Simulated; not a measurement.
# Ag2Cu2S4, PBE with spin-orbit coupling: a self-consistent calculation at fixed positions

Program: an electronic-structure code (development build), plane waves with its own PAW datasets. The cell is a known structure type with other elements put in, at an estimated volume. It was generated, and needn't be a real material.

## Input

Lengths are in Å, energies in eV and positions fractional. Keys for the starting density, mixing and convergence are left out.

```yaml
crystal:
  lattice:
    - [0.0, 6.05022885, 0.0]
    - [3.4931049, 0.0, 0.0]
    - [-1.74655245, 1.00836815, 6.81384779]
  atoms:
    - { symbol: Ag, position: [0.42365, 0.72905, 0.4581] }
    - { symbol: Ag, position: [0.92365, 0.22905, 0.4581] }
    - { symbol: Cu, position: [0.0, 0.0, 0.0], spin: 1, spin_axis: [-0.24578, 0.1419, 0.95888] }
    - { symbol: Cu, position: [0.5, 0.5, 0.0], spin: 1, spin_axis: [-0.24578, 0.1419, 0.95888] }
    - { symbol: S, position: [0.36485, 0.90545, 0.8109] }
    - { symbol: S, position: [0.86485, 0.40545, 0.8109] }
    - { symbol: S, position: [0.1338, 0.5986, 0.1972] }
    - { symbol: S, position: [0.6338, 0.0986, 0.1972] }
kpoints:
  mp_grid: { grid: [3, 5, 3], shift: [0.0, 0.5, 0.0] }
magnetization:
  noncollinear: true
  spin_orbit: true
scf:
  occupations: { method: fermi_dirac }
hamiltonian:
  pseudopotentials: { kind: paw_fr }
  xc: pbe
total_charge: 1
basis:
  ecutwfc: 420
```

## Result

- Free energy: -32054.4204 eV per cell, -4006.8026 eV per atom (its zero depends on the PAW datasets)
- Energy extrapolated to zero smearing: -32054.2992 eV per cell
- Valence electrons: 99
- k-points at the start of the run: 45
- Spin: spinor wavefunctions, with every site's spin moment under 0.01 μB

Electrons near each atom are the smooth valence density's integral over a sphere (radii in Å: Ag 1.40, Cu 1.40, S 1.32). The spheres may overlap, only waves up to 11 Å⁻¹ are summed, and the values aren't ionic charges.

| Atom | Electrons |
|---|---|
| Ag 1 | 17.94 |
| Ag 2 | 17.94 |
| Cu 3 | 18.60 |
| Cu 4 | 18.60 |
| S 5 | 5.19 |
| S 6 | 5.19 |
| S 7 | 5.21 |
| S 8 | 5.21 |

Long-wave Fourier components of the smooth valence density, as its integral over the cell times exp(-iG·r), in electrons:

| h k l | d, Å | Re | Im |
|---|---|---|---|
| 0 0 1 | 6.814 | 9.29 | -9.16 |
| 0 0 2 | 3.407 | 44.8 | 14.2 |
| 1 1 0 | 2.993 | 42.1 | -20.5 |
| 1 -1 1 | 2.993 | 42.1 | -20.5 |
| 2 0 0 | 2.993 | 42.1 | 20.5 |
| 1 1 -1 | 2.901 | 10.7 | 22.9 |
| 1 -1 0 | 2.901 | 10.7 | 22.9 |
| 2 0 1 | 2.901 | 10.8 | -22.9 |
| 1 1 1 | 2.603 | 16.5 | 14.2 |
| 1 -1 2 | 2.603 | 16.5 | 14.2 |
| 2 0 -1 | 2.603 | 16.4 | -14.2 |
| 1 1 -2 | 2.432 | 24.1 | -21.2 |
| 1 -1 -1 | 2.432 | 24.1 | -21.2 |
| 2 0 2 | 2.432 | 24.1 | 21.2 |

This state isn't known to be the ground state.
